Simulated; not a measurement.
# Sm2Cs2Au2Se6, a composed functional: a self-consistent calculation at fixed positions

Program: an electronic-structure code (development build), plane waves with its own PAW datasets. The cell is a known structure type with other elements put in, at an estimated volume. It was generated, and needn't be a real material.

## Input

Lengths are in Å, energies in eV and positions fractional. Keys for the starting density, mixing and convergence are left out.

```yaml
crystal:
  lattice:
    - [4.287847, 0.0, 0.0]
    - [2.143924, -7.868267, 0.0]
    - [0.0, 0.0, -11.170642]
  atoms:
    - { symbol: Sm, position: [0.0, 0.0, 0.0] }
    - { symbol: Sm, position: [0.0, 0.0, 0.5] }
    - { symbol: Cs, position: [0.74249, 0.51502, 0.75] }
    - { symbol: Cs, position: [0.25751, 0.48498, 0.25] }
    - { symbol: Au, position: [0.45927, 0.08146, 0.75] }
    - { symbol: Au, position: [0.54073, 0.91854, 0.25] }
    - { symbol: Se, position: [0.37827, 0.24346, 0.9512] }
    - { symbol: Se, position: [0.62173, 0.75654, 0.4512] }
    - { symbol: Se, position: [0.62173, 0.75654, 0.0488] }
    - { symbol: Se, position: [0.37827, 0.24346, 0.5488] }
    - { symbol: Se, position: [0.06034, 0.87932, 0.75] }
    - { symbol: Se, position: [0.93966, 0.12068, 0.25] }
kpoints:
  mp_grid: { grid: [4, 3, 2], shift: [0.5, 0.5, 0.0] }
magnetization:
  spin_polarized: false
scf:
  occupations: { method: methfessel_paxton, width: 0.0237 }
hamiltonian:
  pseudopotentials: { kind: paw }
  xc: { exchange: r2scan, correlation: pbesol }
basis:
  ecutwfc: 500
```

## Result

- Free energy: -87195.1572 eV per cell, -7266.2631 eV per atom (its zero depends on the PAW datasets)
- Energy extrapolated to zero smearing: -87195.1571 eV per cell
- Valence electrons: 184
- k-points at the start of the run: 12 (the crystal's symmetry wasn't imposed)
- Spin: not polarised

Electrons near each atom are the smooth valence density's integral over a sphere (radii in Å: Sm 1.40, Cs 1.40, Au 1.40, Se 1.40). The spheres may overlap, only waves up to 11 Å⁻¹ are summed, and the values aren't ionic charges.

| Atom | Electrons |
|---|---|
| Sm 1 | 13.58 |
| Sm 2 | 13.58 |
| Cs 3 | 6.71 |
| Cs 4 | 6.71 |
| Au 5 | 17.84 |
| Au 6 | 17.84 |
| Se 7 | 15.07 |
| Se 8 | 15.07 |
| Se 9 | 15.07 |
| Se 10 | 15.07 |
| Se 11 | 15.08 |
| Se 12 | 15.08 |

Long-wave Fourier components of the smooth valence density, as its integral over the cell times exp(-iG·r), in electrons:

| h k l | d, Å | Re | Im |
|---|---|---|---|
| 0 1 0 | 7.868 | 68.6 | 0.00 |
| 0 1 1 | 6.433 | 12.9 | 0.00 |
| 0 1 -1 | 6.433 | -12.9 | 0.00 |
| 0 0 2 | 5.585 | -1.28 | 0.00 |
| 0 1 2 | 4.554 | -10.2 | 0.00 |
| 0 1 -2 | 4.554 | -10.2 | 0.00 |
| 1 1 0 | 4.137 | -19.8 | 0.00 |
| 1 0 0 | 4.137 | -19.8 | 0.00 |
| 0 2 0 | 3.934 | -4.22 | 0.00 |
| 1 1 1 | 3.880 | -18.0 | 0.00 |
| 1 1 -1 | 3.880 | 18.0 | 0.00 |
| 1 0 1 | 3.880 | 18.0 | 0.00 |
| 1 0 -1 | 3.880 | -18.0 | 0.00 |
| 0 2 1 | 3.711 | 1.54 | 0.00 |

This state isn't known to be the ground state.
